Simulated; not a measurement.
# GdB2Si2, r2SCAN: a self-consistent calculation at fixed positions

Program: an electronic-structure code (development build), plane waves with its own PAW datasets. The cell is a known structure type with other elements put in, then strained and with its atoms displaced. It was generated, and needn't be a real material.

## Input

Lengths are in Å, energies in eV and positions fractional. Keys for the starting density, mixing and convergence are left out.

```yaml
crystal:
  lattice:
    - [1.955925, 3.329092, 0.03227]
    - [-1.918357, 3.307403, 0.06078]
    - [-0.045213, 0.085195, 6.186529]
  atoms:
    - { symbol: Gd, position: [0.025095, 0.928281, 0.996696] }
    - { symbol: B, position: [0.325641, 0.29374, 0.667772] }
    - { symbol: B, position: [0.632096, 0.690666, 0.350217] }
    - { symbol: Si, position: [0.336192, 0.354848, 0.242348] }
    - { symbol: Si, position: [0.648057, 0.696863, 0.747697] }
kpoints:
  mp_grid: { grid: [5, 5, 3], shift: [0.5, 0.0, 0.0] }
magnetization:
  spin_polarized: false
scf:
  occupations: { method: fermi_dirac }
  lower_state_search: standard
hamiltonian:
  pseudopotentials: { kind: paw }
  xc: r2scan
basis:
  ecutwfc: 500
```

## Result

- Free energy: -10926.3648 eV per cell, -2185.2730 eV per atom (its zero depends on the PAW datasets)
- Energy extrapolated to zero smearing: -10926.3200 eV per cell
- Valence electrons: 32
- k-points at the start of the run: 38
- Spin: not polarised

Electrons near each atom are the smooth valence density's integral over a sphere (radii in Å: Gd 1.40, B 1.15, Si 1.40). The spheres may overlap, only waves up to 11 Å⁻¹ are summed, and the values aren't ionic charges.

| Atom | Electrons |
|---|---|
| Gd 1 | 16.23 |
| B 2 | 2.46 |
| B 3 | 2.41 |
| Si 4 | 3.54 |
| Si 5 | 3.59 |

Long-wave Fourier components of the smooth valence density, as its integral over the cell times exp(-iG·r), in electrons:

| h k l | d, Å | Re | Im |
|---|---|---|---|
| 0 0 1 | 6.184 | 12.9 | 0.47 |
| 1 0 0 | 3.362 | 8.02 | -2.16 |
| 0 1 0 | 3.329 | 7.99 | 5.22 |
| 1 1 0 | 3.317 | 7.87 | 3.15 |
| 0 0 2 | 3.092 | 7.39 | 0.43 |
| 0 1 1 | 2.964 | 9.90 | 5.02 |
| 1 1 1 | 2.958 | 10.7 | 2.97 |
| 1 0 1 | 2.955 | 11.1 | -1.43 |
| 1 0 -1 | 2.952 | 10.8 | -2.02 |
| 0 1 -1 | 2.899 | 9.21 | 3.75 |
| 1 1 -1 | 2.890 | 10.4 | 3.62 |
| 0 1 2 | 2.296 | 6.23 | 3.80 |
| 1 1 2 | 2.294 | 9.37 | 2.69 |
| 1 0 2 | 2.277 | 7.46 | -0.85 |

This state isn't known to be the ground state.
